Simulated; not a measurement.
# YN, a composed functional: a self-consistent calculation at fixed positions

Program: an electronic-structure code (development build), plane waves with its own PAW datasets. The cell matches entry 1538753 of the Crystallography Open Database, at 0.964 times its volume per atom.

## Input

Lengths are in Å, energies in eV and positions fractional. Keys for the starting density, mixing and convergence are left out.

```yaml
crystal:
  lattice:
    - [0.0, 2.416726, 2.416726]
    - [2.416726, 0.0, 2.416726]
    - [2.416726, 2.416726, 0.0]
  atoms:
    - { symbol: "Y", position: [0.0, 0.0, 0.0] }
    - { symbol: "N", position: [0.5, 0.5, 0.5] }
kpoints:
  mp_grid: { grid: [6, 6, 6], shift: [0.0, 0.0, 0.0] }
magnetization:
  spin_polarized: false
scf:
  occupations: { method: fermi_dirac }
  lower_state_search: "off"
hamiltonian:
  pseudopotentials: { kind: paw }
  xc:
    exchange: { pbe: { weight: 1.0, kappa: 1.06, mu: 0.1918 } }
    correlation: pbe
basis:
  ecutwfc: 420
```

## Result

- Free energy: -4220.3016 eV per cell, -2110.1508 eV per atom (its zero depends on the PAW datasets)
- Energy extrapolated to zero smearing: -4220.2991 eV per cell
- Valence electrons: 16
- k-points at the start of the run: 16
- Spin: not polarised

Electrons near each atom are the smooth valence density's integral over a sphere (radii in Å: Y 1.40, N 1.02). The spheres may overlap, only waves up to 11 Å⁻¹ are summed, and the values aren't ionic charges.

| Atom | Electrons |
|---|---|
| Y 1 | 9.12 |
| N 2 | 4.86 |

Long-wave Fourier components of the smooth valence density, as its integral over the cell times exp(-iG·r), in electrons:

| h k l | d, Å | Re | Im |
|---|---|---|---|
| 0 0 1 | 2.791 | 1.57 | 0.00 |
| 0 1 0 | 2.791 | 1.57 | 0.00 |
| 1 0 0 | 2.791 | 1.57 | 0.00 |
| 1 1 1 | 2.791 | 1.57 | 0.00 |
| 0 1 1 | 2.417 | 6.81 | 0.00 |
| 1 0 1 | 2.417 | 6.81 | 0.00 |
| 1 1 0 | 2.417 | 6.81 | 0.00 |
| 0 1 -1 | 1.709 | 3.35 | 0.00 |
| 1 0 -1 | 1.709 | 3.35 | 0.00 |
| 1 1 2 | 1.709 | 3.35 | 0.00 |
| 1 2 1 | 1.709 | 3.35 | 0.00 |
| 1 -1 0 | 1.709 | 3.35 | 0.00 |
| 2 1 1 | 1.709 | 3.35 | 0.00 |
| 0 1 2 | 1.457 | 0.24 | 0.00 |

This state isn't known to be the ground state.
